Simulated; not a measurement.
# Yb5Si5, a composed functional: a self-consistent calculation at fixed positions

Program: an electronic-structure code (development build), plane waves with its own PAW datasets. The system is an isolated atom, molecule or cluster in a periodic box.

## Input

Lengths are in Å, energies in eV and positions fractional. Keys for the starting density, mixing and convergence are left out.

```yaml
crystal:
  lattice:
    - [13.804741, 0.0, 0.0]
    - [0.0, 13.804741, 0.0]
    - [0.0, 0.0, 13.804741]
  atoms:
    - { symbol: Yb, position: [0.5, 0.5, 0.5] }
    - { symbol: Yb, position: [0.326145853, 0.673854147, 0.5] }
    - { symbol: Si, position: [0.5978464, 0.4021536, 0.346508803] }
    - { symbol: Yb, position: [0.571855259, 0.745709406, 0.5] }
    - { symbol: Yb, position: [0.254290594, 0.428144741, 0.5] }
    - { symbol: Si, position: [0.5978464, 0.4021536, 0.653491197] }
    - { symbol: Si, position: [0.474008859, 0.647863006, 0.653491197] }
    - { symbol: Si, position: [0.474008859, 0.647863006, 0.346508803] }
    - { symbol: Si, position: [0.352136994, 0.525991141, 0.346508803] }
    - { symbol: Yb, position: [0.745709406, 0.428144741, 0.5] }
kpoints:
  mp_grid: { grid: [1, 1, 1], shift: [0.0, 0.0, 0.0] }
magnetization:
  spin_polarized: false
scf:
  occupations: { method: gaussian, width: 0.0161 }
  lower_state_search: standard
hamiltonian:
  pseudopotentials: { kind: paw }
  xc: { exchange: r2scan, correlation: pbe }
basis:
  ecutwfc: 500
```

## Result

- Free energy: -72197.8348 eV per cell, -7219.7835 eV per atom (its zero depends on the PAW datasets)
- Energy extrapolated to zero smearing: -72197.8348 eV per cell
- Valence electrons: 140
- k-points at the start of the run: 1
- Spin: not polarised

Electrons near each atom are the smooth valence density's integral over a sphere (radii in Å: Yb 1.40, Si 1.40). The spheres may overlap, only waves up to 11 Å⁻¹ are summed, and the values aren't ionic charges.

| Atom | Electrons |
|---|---|
| Yb 1 | 22.05 |
| Yb 2 | 22.03 |
| Si 3 | 2.78 |
| Yb 4 | 22.03 |
| Yb 5 | 21.99 |
| Si 6 | 2.78 |
| Si 7 | 2.92 |
| Si 8 | 3.12 |
| Si 9 | 3.13 |
| Yb 10 | 21.98 |

Long-wave Fourier components of the smooth valence density, as its integral over the cell times exp(-iG·r), in electrons:

| h k l | d, Å | Re | Im |
|---|---|---|---|
| 0 0 1 | 13.805 | -127 | -3.07 |
| 0 1 0 | 13.805 | -91.8 | 26.1 |
| 1 0 0 | 13.805 | -73.2 | -10.5 |
| 0 1 1 | 9.761 | 83.4 | -21.4 |
| 0 1 -1 | 9.761 | 82.6 | -27.3 |
| 1 0 1 | 9.761 | 61.6 | 12.0 |
| 1 0 -1 | 9.761 | 66.6 | 8.63 |
| 1 1 0 | 9.761 | 53.1 | -22.7 |
| 1 -1 0 | 9.761 | 29.1 | 41.2 |
| 1 1 1 | 7.970 | -42.9 | 19.0 |
| 1 1 -1 | 7.970 | -47.2 | 23.0 |
| 1 -1 1 | 7.970 | -22.7 | -40.3 |
| 1 -1 -1 | 7.970 | -27.6 | -37.7 |
| 0 0 2 | 6.902 | 103 | 2.89 |

This state isn't known to be the ground state.
